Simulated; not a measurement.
# La3Pt3Ni2Ho2C4, r2SCAN: a self-consistent calculation at fixed positions

Program: an electronic-structure code (development build), plane waves with its own PAW datasets. The cell is a stack of two films. It was generated, and needn't be a real material.

## Input

Lengths are in Å, energies in eV and positions fractional. Keys for the starting density, mixing and convergence are left out.

```yaml
crystal:
  lattice:
    - [3.764785, 0.030415, 0.009178]
    - [-0.031347, -3.699317, -0.087472]
    - [0.047321, 0.437584, 19.274575]
  atoms:
    - { symbol: La, position: [0.250127, 0.458643, 0.047033] }
    - { symbol: La, position: [0.263887, 0.467477, 0.251807] }
    - { symbol: La, position: [0.230106, 0.450934, 0.454469] }
    - { symbol: Pt, position: [0.735897, 0.934575, 0.154839] }
    - { symbol: Pt, position: [0.765458, 0.951113, 0.351375] }
    - { symbol: Pt, position: [0.768869, 0.959019, 0.558607] }
    - { symbol: Ni, position: [0.766354, 0.784841, 0.756615] }
    - { symbol: Ni, position: [0.792011, 0.056668, 0.956197] }
    - { symbol: Ho, position: [0.280029, 0.002505, 0.645928] }
    - { symbol: Ho, position: [0.250279, 0.317224, 0.839621] }
    - { symbol: C, position: [0.809368, 0.498512, 0.673787] }
    - { symbol: C, position: [0.788741, 0.816672, 0.871558] }
    - { symbol: C, position: [0.790365, 0.308353, 0.729032] }
    - { symbol: C, position: [0.775919, 0.584447, 0.921857] }
kpoints:
  mp_grid: { grid: [5, 5, 1], shift: [0.0, 0.5, 0.0] }
magnetization:
  spin_polarized: false
scf:
  occupations: { method: fermi_dirac, width: 0.0335 }
hamiltonian:
  pseudopotentials: { kind: paw }
  xc: r2scan
basis:
  ecutwfc: 500
```

## Result

- Free energy: -91762.7898 eV per cell, -6554.4850 eV per atom (its zero depends on the PAW datasets)
- Energy extrapolated to zero smearing: -91762.6961 eV per cell
- Valence electrons: 181
- k-points at the start of the run: 13
- Spin: not polarised

Electrons near each atom are the smooth valence density's integral over a sphere (radii in Å: La 1.40, Pt 1.40, Ni 1.38, Ho 1.40, C 1.06). The spheres may overlap, only waves up to 11 Å⁻¹ are summed, and the values aren't ionic charges.

| Atom | Electrons |
|---|---|
| La 1 | 8.16 |
| La 2 | 8.15 |
| La 3 | 8.12 |
| Pt 4 | 16.89 |
| Pt 5 | 16.91 |
| Pt 6 | 17.13 |
| Ni 7 | 18.45 |
| Ni 8 | 18.39 |
| Ho 9 | 19.19 |
| Ho 10 | 18.92 |
| C 11 | 4.30 |
| C 12 | 4.35 |
| C 13 | 4.42 |
| C 14 | 4.32 |

Long-wave Fourier components of the smooth valence density, as its integral over the cell times exp(-iG·r), in electrons:

| h k l | d, Å | Re | Im |
|---|---|---|---|
| 0 0 1 | 19.259 | 2.97 | 29.4 |
| 0 0 2 | 9.629 | -12.2 | 1.17 |
| 0 0 3 | 6.420 | 3.03 | 8.05 |
| 0 0 4 | 4.815 | -14.4 | 0.97 |
| 0 0 5 | 3.852 | 10.9 | 21.1 |
| 1 0 0 | 3.764 | 7.39 | 32.5 |
| 1 0 1 | 3.697 | 8.23 | 9.28 |
| 0 1 0 | 3.696 | 42.2 | 4.67 |
| 1 0 -1 | 3.692 | -3.45 | 2.42 |
| 0 1 -1 | 3.661 | -14.5 | -13.6 |
| 0 1 1 | 3.599 | -7.84 | -7.47 |
| 1 0 2 | 3.511 | 0.29 | 9.26 |
| 0 1 -2 | 3.505 | -6.01 | 6.76 |
| 1 0 -2 | 3.501 | 6.90 | -3.48 |

This state isn't known to be the ground state.
